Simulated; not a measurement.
# N2Zr6, PBE0: a self-consistent calculation at fixed positions

Program: an electronic-structure code (development build), plane waves with its own PAW datasets. The cell is a known structure type with other elements put in, at an estimated volume. It was generated, and needn't be a real material.

## Input

Lengths are in Å, energies in eV and positions fractional. Keys for the starting density, mixing and convergence are left out.

```yaml
crystal:
  lattice:
    - [6.141806, 0.0, 0.0]
    - [-3.070903, 5.318963, 0.0]
    - [0.0, 0.0, 5.979558]
  atoms:
    - { symbol: "N", position: [0.0, 0.0, 0.0] }
    - { symbol: "N", position: [0.0, 0.0, 0.5] }
    - { symbol: Zr, position: [0.26, 0.0, 0.25] }
    - { symbol: Zr, position: [0.26, 0.26, 0.75] }
    - { symbol: Zr, position: [0.0, 0.26, 0.25] }
    - { symbol: Zr, position: [0.74, 0.0, 0.75] }
    - { symbol: Zr, position: [0.74, 0.74, 0.25] }
    - { symbol: Zr, position: [0.0, 0.74, 0.75] }
kpoints:
  mp_grid: { grid: [2, 2, 2], shift: [0, 0, 0] }
magnetization:
  spin_polarized: false
scf:
  occupations: { method: fermi_dirac, width: 0.129 }
hamiltonian:
  pseudopotentials: { kind: paw }
  xc: pbe0
basis:
  ecutwfc: 420
```

## Result

The hybrid ran on the mesh above. Its free energy and density were then corrected to a 4×4×3 mesh, by adding the change that a PBE run showed between the two meshes.

- Free energy: -25883.5916 eV per cell, -3235.4490 eV per atom (its zero depends on the PAW datasets)
- Valence electrons: 82
- k-points at the start of the run: 4
- Spin: not polarised

Electrons near each atom are the smooth valence density's integral over a sphere (radii in Å: N 1.02, Zr 1.40). The spheres may overlap, only waves up to 11 Å⁻¹ are summed, and the values aren't ionic charges.

| Atom | Electrons |
|---|---|
| N 1 | 5.13 |
| N 2 | 5.13 |
| Zr 3 | 10.10 |
| Zr 4 | 10.10 |
| Zr 5 | 10.10 |
| Zr 6 | 10.10 |
| Zr 7 | 10.10 |
| Zr 8 | 10.10 |

Long-wave Fourier components of the smooth valence density, as its integral over the cell times exp(-iG·r), in electrons:

| h k l | d, Å | Re | Im |
|---|---|---|---|
| 0 1 0 | 5.319 | 25.1 | 0.00 |
| 1 0 0 | 5.319 | 25.1 | 0.00 |
| 1 -1 0 | 5.319 | 25.1 | 0.00 |
| 1 1 0 | 3.071 | -6.11 | 0.00 |
| 1 -2 0 | 3.071 | -6.11 | 0.00 |
| 2 -1 0 | 3.071 | -6.11 | 0.00 |
| 0 0 2 | 2.990 | -28.2 | 0.00 |
| 1 1 1 | 2.732 | -21.7 | 0.00 |
| 1 1 -1 | 2.732 | 21.7 | 0.00 |
| 1 -2 1 | 2.732 | -21.7 | 0.00 |
| 1 -2 -1 | 2.732 | 21.7 | 0.00 |
| 2 -1 1 | 2.732 | 21.7 | 0.00 |
| 2 -1 -1 | 2.732 | -21.7 | 0.00 |
| 0 2 0 | 2.659 | -3.72 | 0.00 |

This state isn't known to be the ground state.
